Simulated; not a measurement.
# Pd4Lu4Sn4, revPBE: a self-consistent calculation at fixed positions

Program: an electronic-structure code (development build), plane waves with its own PAW datasets. The cell is a known structure type with other elements put in, then strained and with its atoms displaced. It was generated, and needn't be a real material.

## Input

Lengths are in Å, energies in eV and positions fractional. Keys for the starting density, mixing and convergence are left out.

```yaml
crystal:
  lattice:
    - [7.173133, -0.057593, -0.014756]
    - [-0.036939, 4.550171, 0.030689]
    - [-0.016285, 0.052809, 7.775109]
  atoms:
    - { symbol: Pd, position: [0.245551, 0.159741, 0.103381] }
    - { symbol: Pd, position: [0.322945, 0.729623, 0.607082] }
    - { symbol: Pd, position: [0.70946, 0.265868, 0.414346] }
    - { symbol: Pd, position: [0.840678, 0.726332, 0.888035] }
    - { symbol: Lu, position: [0.030159, 0.288122, 0.693669] }
    - { symbol: Lu, position: [0.48748, 0.755714, 0.182379] }
    - { symbol: Lu, position: [0.502829, 0.306769, 0.783734] }
    - { symbol: Lu, position: [0.037267, 0.695696, 0.328588] }
    - { symbol: Sn, position: [0.296799, 0.276397, 0.404368] }
    - { symbol: Sn, position: [0.202718, 0.70788, 0.913734] }
    - { symbol: Sn, position: [0.785959, 0.216216, 0.11856] }
    - { symbol: Sn, position: [0.67039, 0.754872, 0.553932] }
kpoints:
  mp_grid: { grid: [3, 4, 3], shift: [0.0, 0.0, 0.5] }
magnetization:
  spin_polarized: false
scf:
  occupations: { method: fermi_dirac }
  lower_state_search: "off"
hamiltonian:
  pseudopotentials: { kind: paw }
  xc: revpbe
basis:
  ecutwfc: 420
```

## Result

- Free energy: -111005.5713 eV per cell, -9250.4643 eV per atom (its zero depends on the PAW datasets)
- Energy extrapolated to zero smearing: -111005.4781 eV per cell
- Valence electrons: 228
- k-points at the start of the run: 19
- Spin: not polarised

Electrons near each atom are the smooth valence density's integral over a sphere (radii in Å: Pd 1.40, Lu 1.40, Sn 1.40). The spheres may overlap, only waves up to 11 Å⁻¹ are summed, and the values aren't ionic charges.

| Atom | Electrons |
|---|---|
| Pd 1 | 17.56 |
| Pd 2 | 17.63 |
| Pd 3 | 17.62 |
| Pd 4 | 17.30 |
| Lu 5 | 22.86 |
| Lu 6 | 22.95 |
| Lu 7 | 22.87 |
| Lu 8 | 22.87 |
| Sn 9 | 12.64 |
| Sn 10 | 12.63 |
| Sn 11 | 12.43 |
| Sn 12 | 12.59 |

Long-wave Fourier components of the smooth valence density, as its integral over the cell times exp(-iG·r), in electrons:

| h k l | d, Å | Re | Im |
|---|---|---|---|
| 0 0 1 | 7.774 | -8.19 | 0.43 |
| 1 0 0 | 7.172 | -6.23 | -13.3 |
| 1 0 -1 | 5.282 | -2.30 | -5.69 |
| 1 0 1 | 5.261 | -2.96 | 0.01 |
| 0 1 0 | 4.549 | -18.0 | 2.85 |
| 0 1 1 | 3.950 | 28.8 | -9.83 |
| 0 1 -1 | 3.904 | -6.88 | 18.1 |
| 0 0 2 | 3.887 | -24.0 | -2.10 |
| 1 -1 0 | 3.870 | -10.1 | -1.56 |
| 1 1 0 | 3.814 | 0.96 | 0.91 |
| 2 0 0 | 3.586 | 4.25 | -1.72 |
| 1 -1 -1 | 3.483 | 13.6 | -23.1 |
| 1 -1 1 | 3.446 | 9.74 | 3.93 |
| 1 1 1 | 3.437 | -9.65 | -2.38 |

This state isn't known to be the ground state.
